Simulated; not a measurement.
# Pb2Sb2O4Br2, r2SCAN: a self-consistent calculation at fixed positions

Program: an electronic-structure code (development build), plane waves with its own PAW datasets. The cell is a known structure type with other elements put in, at an estimated volume. It was generated, and needn't be a real material.

## Input

Lengths are in Å, energies in eV and positions fractional. Keys for the starting density, mixing and convergence are left out.

```yaml
crystal:
  lattice:
    - [5.776601, 0.0, 0.0]
    - [2.8883, -6.312197, 0.0]
    - [0.0, 0.0, -5.616798]
  atoms:
    - { symbol: Pb, position: [0.3812, 0.2376, 0.75] }
    - { symbol: Pb, position: [0.6188, 0.7624, 0.25] }
    - { symbol: Sb, position: [0.0795, 0.841, 0.75] }
    - { symbol: Sb, position: [0.9205, 0.159, 0.25] }
    - { symbol: O, position: [0.2183, 0.0, 0.0] }
    - { symbol: O, position: [0.7817, 0.0, 0.5] }
    - { symbol: O, position: [0.7817, 0.0, 0.0] }
    - { symbol: O, position: [0.2183, 0.0, 0.5] }
    - { symbol: Br, position: [0.7458, 0.5084, 0.75] }
    - { symbol: Br, position: [0.2542, 0.4916, 0.25] }
kpoints:
  mp_grid: { grid: [4, 3, 3], shift: [0.5, 0.5, 0.5] }
magnetization:
  spin_polarized: false
scf:
  occupations: { method: gaussian, width: 0.0268 }
  lower_state_search: "off"
hamiltonian:
  pseudopotentials: { kind: paw }
  xc: r2scan
basis:
  ecutwfc: 500
```

## Result

- Free energy: -44702.8799 eV per cell, -4470.2880 eV per atom (its zero depends on the PAW datasets)
- Energy extrapolated to zero smearing: -44702.8799 eV per cell
- Valence electrons: 96
- k-points at the start of the run: 12
- Spin: not polarised

Electrons near each atom are the smooth valence density's integral over a sphere (radii in Å: Pb 1.40, Sb 1.40, O 0.95, Br 1.40). The spheres may overlap, only waves up to 11 Å⁻¹ are summed, and the values aren't ionic charges.

| Atom | Electrons |
|---|---|
| Pb 1 | 11.73 |
| Pb 2 | 11.73 |
| Sb 3 | 13.07 |
| Sb 4 | 13.07 |
| O 5 | 5.68 |
| O 6 | 5.68 |
| O 7 | 5.68 |
| O 8 | 5.68 |
| Br 9 | 6.10 |
| Br 10 | 6.10 |

Long-wave Fourier components of the smooth valence density, as its integral over the cell times exp(-iG·r), in electrons:

| h k l | d, Å | Re | Im |
|---|---|---|---|
| 0 1 0 | 6.312 | 26.8 | 0.00 |
| 1 0 0 | 5.253 | 9.23 | 0.00 |
| 1 1 0 | 5.253 | 9.23 | 0.00 |
| 0 1 1 | 4.196 | 0.48 | 0.00 |
| 0 1 -1 | 4.196 | -0.48 | 0.00 |
| 1 0 1 | 3.837 | 14.2 | 0.00 |
| 1 0 -1 | 3.837 | -14.2 | 0.00 |
| 1 1 1 | 3.837 | -14.2 | 0.00 |
| 1 1 -1 | 3.837 | 14.2 | 0.00 |
| 1 -1 0 | 3.401 | 15.9 | 0.00 |
| 1 2 0 | 3.401 | 15.9 | 0.00 |
| 0 2 0 | 3.156 | 1.71 | 0.00 |
| 1 -1 1 | 2.909 | 33.8 | 0.00 |
| 1 -1 -1 | 2.909 | -33.8 | 0.00 |

This state isn't known to be the ground state.
